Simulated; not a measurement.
# ScAu2O8Eu3, PBE: a self-consistent calculation at fixed positions

Program: an electronic-structure code (development build), plane waves with its own PAW datasets. The cell is a known structure type with other elements put in, at an estimated volume. It was generated, and needn't be a real material.

## Input

Lengths are in Å, energies in eV and positions fractional. Keys for the starting density, mixing and convergence are left out.

```yaml
crystal:
  lattice:
    - [5.69567, 0.0, 0.0]
    - [-2.847835, 4.932598, 0.0]
    - [0.0, 0.0, 7.386248]
  atoms:
    - { symbol: Sc, position: [0.0, 0.0, 0.5] }
    - { symbol: Au, position: [0.6667, 0.3333, 0.74601] }
    - { symbol: Au, position: [0.3333, 0.6667, 0.25399] }
    - { symbol: O, position: [0.6667, 0.3333, 0.965] }
    - { symbol: O, position: [0.3333, 0.6667, 0.035] }
    - { symbol: O, position: [0.3402, 0.17011, 0.6665] }
    - { symbol: O, position: [0.82989, 0.17009, 0.6665] }
    - { symbol: O, position: [0.82991, 0.6598, 0.6665] }
    - { symbol: O, position: [0.17011, 0.3402, 0.3335] }
    - { symbol: O, position: [0.17009, 0.82989, 0.3335] }
    - { symbol: O, position: [0.6598, 0.82991, 0.3335] }
    - { symbol: Eu, position: [0.6667, 0.3333, 0.31028] }
    - { symbol: Eu, position: [0.3333, 0.6667, 0.68972] }
    - { symbol: Eu, position: [0.0, 0.0, 0.0] }
kpoints:
  mp_grid: { grid: [4, 4, 3], shift: [0.0, 0.0, 0.5] }
magnetization:
  spin_polarized: false
scf:
  occupations: { method: fermi_dirac }
  lower_state_search: "off"
hamiltonian:
  pseudopotentials: { kind: paw }
  xc: pbe
basis:
  ecutwfc: 420
```

## Result

- Free energy: -59234.1378 eV per cell, -4231.0098 eV per atom (its zero depends on the PAW datasets)
- Energy extrapolated to zero smearing: -59232.7935 eV per cell
- Valence electrons: 148
- k-points at the start of the run: 17
- Spin: not polarised

Electrons near each atom are the smooth valence density's integral over a sphere (radii in Å: Sc 1.40, Au 1.40, O 0.95, Eu 1.40). The spheres may overlap, only waves up to 11 Å⁻¹ are summed, and the values aren't ionic charges.

| Atom | Electrons |
|---|---|
| Sc 1 | 10.26 |
| Au 2 | 20.93 |
| Au 3 | 20.93 |
| O 4 | 5.99 |
| O 5 | 5.99 |
| O 6 | 5.91 |
| O 7 | 5.91 |
| O 8 | 5.91 |
| O 9 | 5.91 |
| O 10 | 5.91 |
| O 11 | 5.91 |
| Eu 12 | 14.71 |
| Eu 13 | 14.71 |
| Eu 14 | 14.63 |

Long-wave Fourier components of the smooth valence density, as its integral over the cell times exp(-iG·r), in electrons:

| h k l | d, Å | Re | Im |
|---|---|---|---|
| 0 0 1 | 7.386 | -12.9 | 0.00 |
| 0 1 0 | 4.933 | -7.61 | 0.00 |
| 1 0 0 | 4.933 | -7.61 | 0.00 |
| 1 -1 0 | 4.933 | -7.64 | 0.00 |
| 0 1 1 | 4.102 | 16.8 | 0.00 |
| 0 1 -1 | 4.102 | -13.7 | 0.00 |
| 1 0 1 | 4.102 | -13.7 | 0.00 |
| 1 0 -1 | 4.102 | 16.8 | 0.00 |
| 1 -1 1 | 4.102 | 16.8 | 0.00 |
| 1 -1 -1 | 4.102 | -13.7 | 0.00 |
| 0 0 2 | 3.693 | -30.4 | 0.00 |
| 0 1 2 | 2.956 | 34.7 | 0.00 |
| 0 1 -2 | 2.956 | 21.5 | 0.00 |
| 1 0 2 | 2.956 | 21.5 | 0.00 |

This state isn't known to be the ground state.
